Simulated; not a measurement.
# KS2Yb, PBE: a self-consistent calculation at fixed positions

Program: an electronic-structure code (development build), plane waves with its own PAW datasets. The cell is a crystal's, with a point defect. It was generated, and needn't be a real material.

## Input

Lengths are in Å, energies in eV and positions fractional. Keys for the starting density, mixing and convergence are left out.

```yaml
crystal:
  lattice:
    - [4.030033, -0.062127, 0.000661]
    - [-2.06882, 3.356409, 0.025762]
    - [0.037082, -2.161601, 7.114656]
  atoms:
    - { symbol: K, position: [0.032242, 0.010017, 0.017306] }
    - { symbol: S, position: [0.466282, 0.959237, 0.494337] }
    - { symbol: Yb, position: [0.23997, 0.519897, 0.715411] }
    - { symbol: S, position: [0.82449, 0.563487, 0.308592] }
kpoints:
  mp_grid: { grid: [5, 6, 3], shift: [0.5, 0.0, 0.5] }
magnetization:
  spin_polarized: false
scf:
  occupations: { method: fermi_dirac }
  lower_state_search: "off"
hamiltonian:
  pseudopotentials: { kind: paw }
  xc: pbe
basis:
  ecutwfc: 420
```

## Result

- Free energy: -17136.2426 eV per cell, -4284.0606 eV per atom (its zero depends on the PAW datasets)
- Energy extrapolated to zero smearing: -17136.1759 eV per cell
- Valence electrons: 45
- k-points at the start of the run: 46
- Spin: not polarised

Electrons near each atom are the smooth valence density's integral over a sphere (radii in Å: K 1.40, S 1.32, Yb 1.40). The spheres may overlap, only waves up to 11 Å⁻¹ are summed, and the values aren't ionic charges.

| Atom | Electrons |
|---|---|
| K 1 | 7.96 |
| S 2 | 5.32 |
| Yb 3 | 22.17 |
| S 4 | 5.19 |

Long-wave Fourier components of the smooth valence density, as its integral over the cell times exp(-iG·r), in electrons:

| h k l | d, Å | Re | Im |
|---|---|---|---|
| 0 0 1 | 7.131 | -4.11 | 15.5 |
| 0 0 2 | 3.566 | -10.0 | -6.54 |
| 1 -1 0 | 3.453 | -1.25 | 13.5 |
| 1 0 0 | 3.360 | 4.88 | -16.3 |
| 1 -1 1 | 3.314 | -10.4 | -7.05 |
| 0 1 -1 | 3.277 | 8.14 | 12.7 |
| 1 0 -1 | 3.231 | -11.7 | 3.15 |
| 0 1 0 | 3.188 | -11.5 | 3.55 |
| 1 -1 -1 | 2.936 | 26.0 | -0.07 |
| 1 0 1 | 2.879 | 24.2 | 1.66 |
| 0 1 -2 | 2.804 | 22.3 | -6.40 |
| 1 -1 2 | 2.697 | 12.6 | -12.6 |
| 1 0 -2 | 2.650 | 8.51 | 12.0 |
| 0 1 1 | 2.645 | 5.21 | -15.0 |

This state isn't known to be the ground state.
